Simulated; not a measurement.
# S2Mg2, PBE: a self-consistent calculation at fixed positions

Program: an electronic-structure code (development build), plane waves with its own PAW datasets. The cell is strained, with displaced atoms. It was generated, and needn't be a real material.

## Input

Lengths are in Å, energies in eV and positions fractional. Keys for the starting density, mixing and convergence are left out.

```yaml
crystal:
  lattice:
    - [-5.190837, 2.61125, 2.65548]
    - [2.619381, 0.021556, 2.681848]
    - [2.62715, 2.660927, 0.013786]
  atoms:
    - { symbol: S, position: [0.24629, 0.681619, 0.820067] }
    - { symbol: S, position: [0.751012, 0.246384, 0.258251] }
    - { symbol: Mg, position: [0.020334, 0.006539, 0.023425] }
    - { symbol: Mg, position: [0.44429, 0.514087, 0.475217] }
kpoints:
  mp_grid: { grid: [3, 6, 6], shift: [0.0, 0.0, 0.0] }
magnetization:
  spin_polarized: false
scf:
  occupations: { method: fermi_dirac }
  lower_state_search: "off"
hamiltonian:
  pseudopotentials: { kind: paw }
  xc: pbe
basis:
  ecutwfc: 420
```

## Result

- Free energy: -5656.6619 eV per cell, -1414.1655 eV per atom (its zero depends on the PAW datasets)
- Energy extrapolated to zero smearing: -5656.6619 eV per cell
- Valence electrons: 32
- k-points at the start of the run: 56
- Spin: not polarised

Electrons near each atom are the smooth valence density's integral over a sphere (radii in Å: S 1.32, Mg 1.40). The spheres may overlap, only waves up to 11 Å⁻¹ are summed, and the values aren't ionic charges.

| Atom | Electrons |
|---|---|
| S 1 | 5.57 |
| S 2 | 5.33 |
| Mg 3 | 8.97 |
| Mg 4 | 9.05 |

Long-wave Fourier components of the smooth valence density, as its integral over the cell times exp(-iG·r), in electrons:

| h k l | d, Å | Re | Im |
|---|---|---|---|
| 1 0 0 | 6.061 | 0.62 | -3.99 |
| 0 1 0 | 3.212 | -1.20 | 0.10 |
| 0 0 1 | 3.194 | 1.18 | -2.45 |
| 1 -1 -1 | 3.176 | 0.25 | -1.54 |
| 0 1 1 | 3.074 | 8.46 | -0.75 |
| 1 0 -1 | 3.053 | 8.82 | 0.09 |
| 1 -1 0 | 3.041 | 8.20 | 3.68 |
| 2 0 0 | 3.031 | 6.77 | 2.73 |
| 1 1 0 | 2.672 | 17.1 | 1.58 |
| 1 0 1 | 2.643 | 16.2 | 0.45 |
| 2 -1 -1 | 2.609 | 15.9 | 3.62 |
| 1 1 1 | 2.448 | 0.16 | -4.57 |
| 2 0 -1 | 2.418 | 0.12 | -4.16 |
| 2 -1 0 | 2.398 | 2.36 | -5.97 |

This state isn't known to be the ground state.
